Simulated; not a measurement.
# Er2CeGa3, LDA: a self-consistent calculation at fixed positions

Program: an electronic-structure code (development build), plane waves with its own PAW datasets. The cell is disordered. It was generated, and needn't be a real material.

## Input

Lengths are in Å, energies in eV and positions fractional. Keys for the starting density, mixing and convergence are left out.

```yaml
crystal:
  lattice:
    - [5.041193, 1.357925, -0.511012]
    - [0.723648, 5.570827, 0.317362]
    - [1.050046, -0.93657, 5.12591]
  atoms:
    - { symbol: Er, position: [0.481044, 0.185579, 0.495929] }
    - { symbol: Er, position: [0.854819, 0.594671, 0.547085] }
    - { symbol: Ce, position: [0.847926, 0.217025, 0.982438] }
    - { symbol: Ga, position: [0.732922, 0.766766, 0.07215] }
    - { symbol: Ga, position: [0.06653, 0.97615, 0.441701] }
    - { symbol: Ga, position: [0.291131, 0.726042, 0.035052] }
kpoints:
  mp_grid: { grid: [4, 4, 4], shift: [0.5, 0.0, 0.5] }
magnetization:
  spin_polarized: false
scf:
  occupations: { method: fermi_dirac }
  lower_state_search: "off"
hamiltonian:
  pseudopotentials: { kind: paw }
  xc: lda
basis:
  ecutwfc: 420
```

## Result

- Free energy: -41242.8356 eV per cell, -6873.8059 eV per atom (its zero depends on the PAW datasets)
- Energy extrapolated to zero smearing: -41242.2493 eV per cell
- Valence electrons: 95
- k-points at the start of the run: 32
- Spin: not polarised

Electrons near each atom are the smooth valence density's integral over a sphere (radii in Å: Er 1.40, Ce 1.40, Ga 1.40). The spheres may overlap, only waves up to 11 Å⁻¹ are summed, and the values aren't ionic charges.

| Atom | Electrons |
|---|---|
| Er 1 | 20.12 |
| Er 2 | 20.15 |
| Ce 3 | 9.47 |
| Ga 4 | 12.30 |
| Ga 5 | 12.25 |
| Ga 6 | 12.07 |

Long-wave Fourier components of the smooth valence density, as its integral over the cell times exp(-iG·r), in electrons:

| h k l | d, Å | Re | Im |
|---|---|---|---|
| 0 0 1 | 5.269 | -17.5 | -5.63 |
| 0 1 0 | 5.178 | 4.40 | 9.23 |
| 1 0 0 | 4.843 | 3.88 | 14.7 |
| 1 1 0 | 4.494 | -8.46 | 2.78 |
| 0 1 -1 | 3.942 | -6.92 | 25.8 |
| 1 0 1 | 3.743 | -5.53 | -0.55 |
| 0 1 1 | 3.486 | 2.36 | 9.95 |
| 1 1 -1 | 3.454 | 18.4 | -5.03 |
| 1 0 -1 | 3.411 | 1.22 | -3.71 |
| 1 1 1 | 3.386 | 19.8 | -14.4 |
| 1 -1 0 | 3.010 | 0.18 | -24.5 |
| 1 -1 1 | 2.772 | -1.59 | 33.5 |
| 1 2 0 | 2.763 | 28.0 | 2.56 |
| 0 0 2 | 2.634 | 46.8 | -10.5 |

This state isn't known to be the ground state.
